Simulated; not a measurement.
# Co4Ga4, r2SCAN with spin-orbit coupling: a self-consistent calculation at fixed positions

Program: an electronic-structure code (development build), plane waves with its own PAW datasets. The cell is strained, with displaced atoms. It was generated, and needn't be a real material.

## Input

Lengths are in Å, energies in eV and positions fractional. Keys for the starting density, mixing and convergence are left out.

```yaml
crystal:
  lattice:
    - [5.802425, 2.842585, 0.094249]
    - [0.000785, 5.683601, 0.113685]
    - [0.018703, 0.056843, 2.895575]
  atoms:
    - { symbol: Co, position: [0.013798, 0.039131, 0.085411] }
    - { symbol: Co, position: [0.968906, 0.538144, 0.993575] }
    - { symbol: Co, position: [0.525418, 0.271249, 0.014075] }
    - { symbol: Co, position: [0.477613, 0.776407, 0.971945] }
    - { symbol: Ga, position: [0.227487, 0.173147, 0.39376] }
    - { symbol: Ga, position: [0.239422, 0.644099, 0.389329] }
    - { symbol: Ga, position: [0.700578, 0.442513, 0.531031] }
    - { symbol: Ga, position: [0.723362, 0.899187, 0.552044] }
kpoints:
  mp_grid: { grid: [3, 4, 6], shift: [0.5, 0.0, 0.5] }
magnetization:
  noncollinear: true
  spin_orbit: true
scf:
  occupations: { method: methfessel_paxton, width: 0.0605 }
hamiltonian:
  pseudopotentials: { kind: paw_fr }
  xc: r2scan
basis:
  ecutwfc: 500
```

## Result

- Free energy: -35671.0733 eV per cell, -4458.8842 eV per atom (its zero depends on the PAW datasets)
- Energy extrapolated to zero smearing: -35671.0733 eV per cell
- Valence electrons: 120
- k-points at the start of the run: 36
- Spin: spinor wavefunctions, with every site's spin moment under 0.01 μB

Electrons near each atom are the smooth valence density's integral over a sphere (radii in Å: Co 1.39, Ga 1.40). The spheres may overlap, only waves up to 11 Å⁻¹ are summed, and the values aren't ionic charges.

| Atom | Electrons |
|---|---|
| Co 1 | 17.04 |
| Co 2 | 17.02 |
| Co 3 | 17.10 |
| Co 4 | 17.15 |
| Ga 5 | 12.66 |
| Ga 6 | 12.54 |
| Ga 7 | 12.77 |
| Ga 8 | 12.48 |

Long-wave Fourier components of the smooth valence density, as its integral over the cell times exp(-iG·r), in electrons:

| h k l | d, Å | Re | Im |
|---|---|---|---|
| 1 0 0 | 5.802 | -3.06 | 1.40 |
| 0 1 0 | 5.102 | -2.70 | 1.40 |
| 1 1 0 | 5.101 | 1.39 | -5.00 |
| 1 -1 0 | 3.197 | 1.63 | -2.92 |
| 2 1 0 | 3.197 | -8.16 | -5.82 |
| 2 0 0 | 2.901 | 14.5 | -9.80 |
| 0 0 1 | 2.894 | 16.7 | -11.5 |
| 1 2 0 | 2.840 | 12.5 | -6.43 |
| 1 0 1 | 2.603 | -13.9 | -9.69 |
| 1 0 -1 | 2.576 | 15.9 | 7.43 |
| 1 1 1 | 2.563 | 2.99 | -9.77 |
| 0 2 0 | 2.551 | 0.35 | -5.44 |
| 2 2 0 | 2.551 | 1.30 | -1.46 |
| 0 1 1 | 2.550 | -5.03 | -5.05 |

A later search on this cell and these settings reached a state 25 meV per atom lower, so the state above isn't the ground state.
